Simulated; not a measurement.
# Cd2In4Te8, PBE: a self-consistent calculation at fixed positions

Program: an electronic-structure code (development build), plane waves with its own PAW datasets. The cell is a slab in vacuum. It was generated, and needn't be a real material.

## Input

Lengths are in Å, energies in eV and positions fractional. Keys for the starting density, mixing and convergence are left out.

```yaml
crystal:
  lattice:
    - [7.704193, 0.0, 0.0]
    - [3.098095, 6.020599, 0.0]
    - [0.0, 0.0, 26.14227315]
  atoms:
    - { symbol: Cd, position: [0.180934, 0.900022, 0.3926172] }
    - { symbol: Cd, position: [0.539543, 0.707728, 0.5931548] }
    - { symbol: In, position: [0.337796, 0.33706, 0.49146395] }
    - { symbol: In, position: [0.70986, 0.174555, 0.69699953] }
    - { symbol: In, position: [0.686902, 0.638434, 0.43388415] }
    - { symbol: In, position: [0.111203, 0.4169, 0.63452321] }
    - { symbol: Te, position: [0.006983, 0.196627, 0.46412978] }
    - { symbol: Te, position: [0.414771, 0.993964, 0.66520045] }
    - { symbol: Te, position: [0.450336, 0.486717, 0.41066145] }
    - { symbol: Te, position: [0.83795, 0.323368, 0.60430003] }
    - { symbol: Te, position: [0.857866, 0.802399, 0.35622015] }
    - { symbol: Te, position: [0.218391, 0.61833, 0.5728494] }
    - { symbol: Te, position: [0.264276, 0.090671, 0.30300048] }
    - { symbol: Te, position: [0.659511, 0.948864, 0.50271895] }
kpoints:
  mp_grid: { grid: [3, 3, 1], shift: [0.0, 0.5, 0.0] }
magnetization:
  spin_polarized: false
scf:
  occupations: { method: fermi_dirac }
hamiltonian:
  pseudopotentials: { kind: paw }
  xc: pbe
basis:
  ecutwfc: 420
efield:
  axis: 3
  dipole_correction: true
```

## Result

- Free energy: -94737.9907 eV per cell, -6766.9993 eV per atom (its zero depends on the PAW datasets)
- Energy extrapolated to zero smearing: -94737.8363 eV per cell
- Valence electrons: 220
- k-points at the start of the run: 5
- Spin: not polarised

Electrons near each atom are the smooth valence density's integral over a sphere (radii in Å: Cd 1.40, In 1.40, Te 1.40). The spheres may overlap, only waves up to 11 Å⁻¹ are summed, and the values aren't ionic charges.

| Atom | Electrons |
|---|---|
| Cd 1 | 18.82 |
| Cd 2 | 18.86 |
| In 3 | 11.51 |
| In 4 | 11.29 |
| In 5 | 11.53 |
| In 6 | 11.60 |
| Te 7 | 14.09 |
| Te 8 | 14.18 |
| Te 9 | 14.27 |
| Te 10 | 14.23 |
| Te 11 | 13.95 |
| Te 12 | 14.26 |
| Te 13 | 13.89 |
| Te 14 | 14.15 |

Long-wave Fourier components of the smooth valence density, as its integral over the cell times exp(-iG·r), in electrons:

| h k l | d, Å | Re | Im |
|---|---|---|---|
| 0 0 1 | 26.142 | -164 | 5.59 |
| 0 0 2 | 13.071 | 47.6 | -4.51 |
| 0 0 3 | 8.714 | 34.9 | -4.04 |
| 1 0 0 | 6.850 | -15.8 | -12.7 |
| 1 0 1 | 6.627 | -4.54 | -8.17 |
| 1 0 -1 | 6.627 | 27.9 | 22.5 |
| 0 0 4 | 6.536 | -45.7 | 14.2 |
| 1 1 0 | 6.119 | -3.91 | -23.3 |
| 1 0 2 | 6.068 | 4.96 | 20.1 |
| 1 0 -2 | 6.068 | -14.7 | -12.4 |
| 0 1 0 | 6.021 | 10.1 | 4.63 |
| 1 1 1 | 5.958 | -1.38 | 11.7 |
| 1 1 -1 | 5.958 | -0.85 | 19.7 |
| 0 1 1 | 5.867 | 19.6 | -23.9 |

This state isn't known to be the ground state.
